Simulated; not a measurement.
# CePd3, a composed functional: a self-consistent calculation at fixed positions

Program: an electronic-structure code (development build), plane waves with its own PAW datasets. The system is an isolated atom, molecule or cluster in a periodic box.

## Input

Lengths are in Å, energies in eV and positions fractional. Keys for the starting density, mixing and convergence are left out.

```yaml
crystal:
  lattice:
    - [12.51769, 0.0, 0.0]
    - [0.0, 12.194321, 0.0]
    - [0.0, 0.0, 8.592087]
  atoms:
    - { symbol: Ce, position: [0.496991828, 0.451213106, 0.459122357], spin: 1 }
    - { symbol: Pd, position: [0.301696103, 0.600890686, 0.47820258], spin: 1 }
    - { symbol: Pd, position: [0.526797667, 0.690303524, 0.560463205], spin: 1 }
    - { symbol: Pd, position: [0.698303897, 0.309696476, 0.439536795], spin: 1 }
kpoints:
  mp_grid: { grid: [1, 1, 1], shift: [0.0, 0.0, 0.0] }
magnetization:
  spin_polarized: true
scf:
  occupations: { method: fermi_dirac }
hamiltonian:
  pseudopotentials: { kind: paw }
  xc: { exchange: { slater: 0.73, rpbe: 0.27 }, correlation: lyp }
basis:
  ecutwfc: 420
```

## Result

- Free energy: -26905.2290 eV per cell, -6726.3072 eV per atom (its zero depends on the PAW datasets)
- Energy extrapolated to zero smearing: -26905.0300 eV per cell
- Valence electrons: 66
- k-points at the start of the run: 1
- Spin: collinear
- Total spin moment of the cell: about 1.1 μB

Electrons near each atom are the smooth valence density's integral over a sphere (radii in Å: Ce 1.40, Pd 1.40). The spheres may overlap, only waves up to 11 Å⁻¹ are summed, and the values aren't ionic charges. The spin moments are the program's own, from other spheres that don't overlap.

| Atom | Electrons | Spin moment, μB |
|---|---|---|
| Ce 1 | 9.20 | 1.09 |
| Pd 2 | 16.95 | -0.04 |
| Pd 3 | 16.95 | -0.04 |
| Pd 4 | 16.96 | -0.02 |

Long-wave Fourier components of the smooth valence density, as its integral over the cell times exp(-iG·r), in electrons:

| h k l | d, Å | Re | Im |
|---|---|---|---|
| 1 0 0 | 12.518 | -39.5 | 2.83 |
| 0 1 0 | 12.194 | -37.5 | 7.18 |
| 1 1 0 | 8.735 | 44.4 | -4.66 |
| 1 -1 0 | 8.735 | 0.22 | 17.0 |
| 0 0 1 | 8.592 | -58.4 | -4.91 |
| 1 0 1 | 7.084 | 37.4 | -2.40 |
| 1 0 -1 | 7.084 | 32.1 | -0.57 |
| 0 1 1 | 7.024 | 22.6 | -2.86 |
| 0 1 -1 | 7.024 | 44.2 | -11.0 |
| 2 0 0 | 6.259 | -1.49 | -5.03 |
| 1 1 1 | 6.125 | -32.0 | -5.11 |
| 1 1 -1 | 6.125 | -47.0 | 12.2 |
| 1 -1 1 | 6.125 | -7.40 | -9.71 |
| 1 -1 -1 | 6.125 | 7.67 | -22.1 |

This state isn't known to be the ground state.
